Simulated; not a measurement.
# SrCo2O5, a composed functional: a self-consistent calculation at fixed positions

Program: an electronic-structure code (development build), plane waves with its own PAW datasets. The cell is a crystal's, with a point defect. It was generated, and needn't be a real material.

## Input

Lengths are in Å, energies in eV and positions fractional. Keys for the starting density, mixing and convergence are left out.

```yaml
crystal:
  lattice:
    - [-0.099131, 5.11813, -0.037477]
    - [3.519868, -0.064201, 0.03869]
    - [1.651051, 2.564177, -5.351092]
  atoms:
    - { symbol: Sr, position: [0.006154, 0.987521, 0.991757] }
    - { symbol: Co, position: [0.320488, 0.810946, 0.400231] }
    - { symbol: Co, position: [0.516759, 0.505495, 0.98611] }
    - { symbol: O, position: [0.516797, 0.024011, 0.984642] }
    - { symbol: O, position: [0.108692, 0.333966, 0.284038] }
    - { symbol: O, position: [0.613927, 0.372693, 0.29682] }
    - { symbol: O, position: [0.883057, 0.667368, 0.705424] }
    - { symbol: O, position: [0.422824, 0.659431, 0.685748] }
kpoints:
  mp_grid: { grid: [3, 4, 2], shift: [0, 0, 0] }
magnetization:
  spin_polarized: false
scf:
  occupations: { method: methfessel_paxton, width: 0.2642 }
hamiltonian:
  pseudopotentials: { kind: paw }
  xc:
    exchange: pbe
    correlation: pbe
    exx: { coeff: 0.156, omega: 0.134 }
basis:
  ecutwfc: 420
```

## Result

The hybrid ran on the mesh above. Its free energy and density were then corrected to a 4×5×4 mesh, by adding the change that a PBE run showed between the two meshes.

- Free energy: -16623.1631 eV per cell, -2077.8954 eV per atom (its zero depends on the PAW datasets)
- Valence electrons: 74
- k-points at the start of the run: 14
- Spin: not polarised

Electrons near each atom are the smooth valence density's integral over a sphere (radii in Å: Sr 1.40, Co 1.39, O 0.95). The spheres may overlap, only waves up to 11 Å⁻¹ are summed, and the values aren't ionic charges.

| Atom | Electrons |
|---|---|
| Sr 1 | 8.12 |
| Co 2 | 16.21 |
| Co 3 | 18.02 |
| O 4 | 5.77 |
| O 5 | 5.45 |
| O 6 | 5.46 |
| O 7 | 5.49 |
| O 8 | 5.49 |

Long-wave Fourier components of the smooth valence density, as its integral over the cell times exp(-iG·r), in electrons:

| h k l | d, Å | Re | Im |
|---|---|---|---|
| 0 0 1 | 5.350 | 9.16 | -6.81 |
| 1 0 1 | 4.640 | -15.8 | 13.6 |
| 1 0 0 | 4.591 | -19.8 | -9.97 |
| 0 1 0 | 3.363 | -8.79 | 12.8 |
| 0 1 1 | 3.320 | -11.6 | -12.7 |
| 1 -1 0 | 2.950 | 2.33 | -0.82 |
| 1 0 2 | 2.945 | -3.96 | -9.51 |
| 1 0 -1 | 2.907 | 0.68 | 8.86 |
| 1 1 1 | 2.849 | -0.92 | 2.90 |
| 0 0 2 | 2.675 | 9.85 | 13.0 |
| 1 -1 1 | 2.612 | 20.7 | 5.64 |
| 2 0 1 | 2.558 | 14.2 | -4.19 |
| 1 -1 -1 | 2.555 | 19.1 | -9.87 |
| 0 1 -1 | 2.532 | 1.34 | -6.94 |

This state isn't known to be the ground state.
